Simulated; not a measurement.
# O4I2Bi2Ba2, a composed functional: a self-consistent calculation at fixed positions

Program: an electronic-structure code (development build), plane waves with its own PAW datasets. The cell is strained, with displaced atoms. It was generated, and needn't be a real material.

## Input

Lengths are in Å, energies in eV and positions fractional. Keys for the starting density, mixing and convergence are left out.

```yaml
crystal:
  lattice:
    - [6.085353, 0.047604, -0.006666]
    - [2.987502, -7.016949, 0.0055]
    - [0.006414, 0.007334, -5.87079]
  atoms:
    - { symbol: O, position: [0.205595, 0.048135, 0.997657] }
    - { symbol: O, position: [0.738853, 0.014535, 0.489182] }
    - { symbol: O, position: [0.77147, 0.99732, 0.972188] }
    - { symbol: O, position: [0.300576, 0.994436, 0.483616] }
    - { symbol: I, position: [0.724064, 0.494051, 0.757027] }
    - { symbol: I, position: [0.252439, 0.492427, 0.220631] }
    - { symbol: Bi, position: [0.088009, 0.858231, 0.74598] }
    - { symbol: Bi, position: [0.949856, 0.128067, 0.249415] }
    - { symbol: Ba, position: [0.377858, 0.200898, 0.728522] }
    - { symbol: Ba, position: [0.565557, 0.818281, 0.218635] }
kpoints:
  mp_grid: { grid: [3, 3, 3], shift: [0.5, 0.5, 0.0] }
magnetization:
  spin_polarized: false
scf:
  occupations: { method: fermi_dirac }
  lower_state_search: "off"
hamiltonian:
  pseudopotentials: { kind: paw }
  xc: { exchange: { slater: 0.38, rpw86: 0.62 }, correlation: pbe }
basis:
  ecutwfc: 420
```

## Result

- Free energy: -53564.3067 eV per cell, -5356.4307 eV per atom (its zero depends on the PAW datasets)
- Energy extrapolated to zero smearing: -53564.3067 eV per cell
- Valence electrons: 108
- k-points at the start of the run: 14
- Spin: not polarised

Electrons near each atom are the smooth valence density's integral over a sphere (radii in Å: O 0.95, I 1.40, Bi 1.40, Ba 1.40). The spheres may overlap, only waves up to 11 Å⁻¹ are summed, and the values aren't ionic charges.

| Atom | Electrons |
|---|---|
| O 1 | 5.69 |
| O 2 | 5.54 |
| O 3 | 5.57 |
| O 4 | 5.65 |
| I 5 | 15.09 |
| I 6 | 15.09 |
| Bi 7 | 12.57 |
| Bi 8 | 12.76 |
| Ba 9 | 7.49 |
| Ba 10 | 7.48 |

Long-wave Fourier components of the smooth valence density, as the integral over the cell of the density times exp(-iG·r), in electrons:

| h k l | d, Å | Re | Im |
|---|---|---|---|
| 0 1 0 | 7.040 | 15.0 | -2.91 |
| 0 0 1 | 5.871 | 3.43 | 0.41 |
| 1 0 0 | 5.618 | 7.54 | -4.25 |
| 1 1 0 | 5.554 | 11.8 | -2.48 |
| 0 1 -1 | 4.514 | 2.09 | 1.68 |
| 0 1 1 | 4.503 | -8.52 | -1.23 |
| 1 0 1 | 4.065 | -8.15 | -2.45 |
| 1 0 -1 | 4.053 | 14.9 | 0.72 |
| 1 1 1 | 4.037 | 11.0 | 3.29 |
| 1 1 -1 | 4.033 | -8.09 | -2.67 |
| 1 -1 0 | 3.745 | 10.6 | 0.81 |
| 1 2 0 | 3.688 | 4.31 | -0.01 |
| 0 2 0 | 3.520 | 32.7 | -0.66 |
| 1 -1 1 | 3.162 | 48.3 | 3.57 |

This state isn't known to be the ground state.
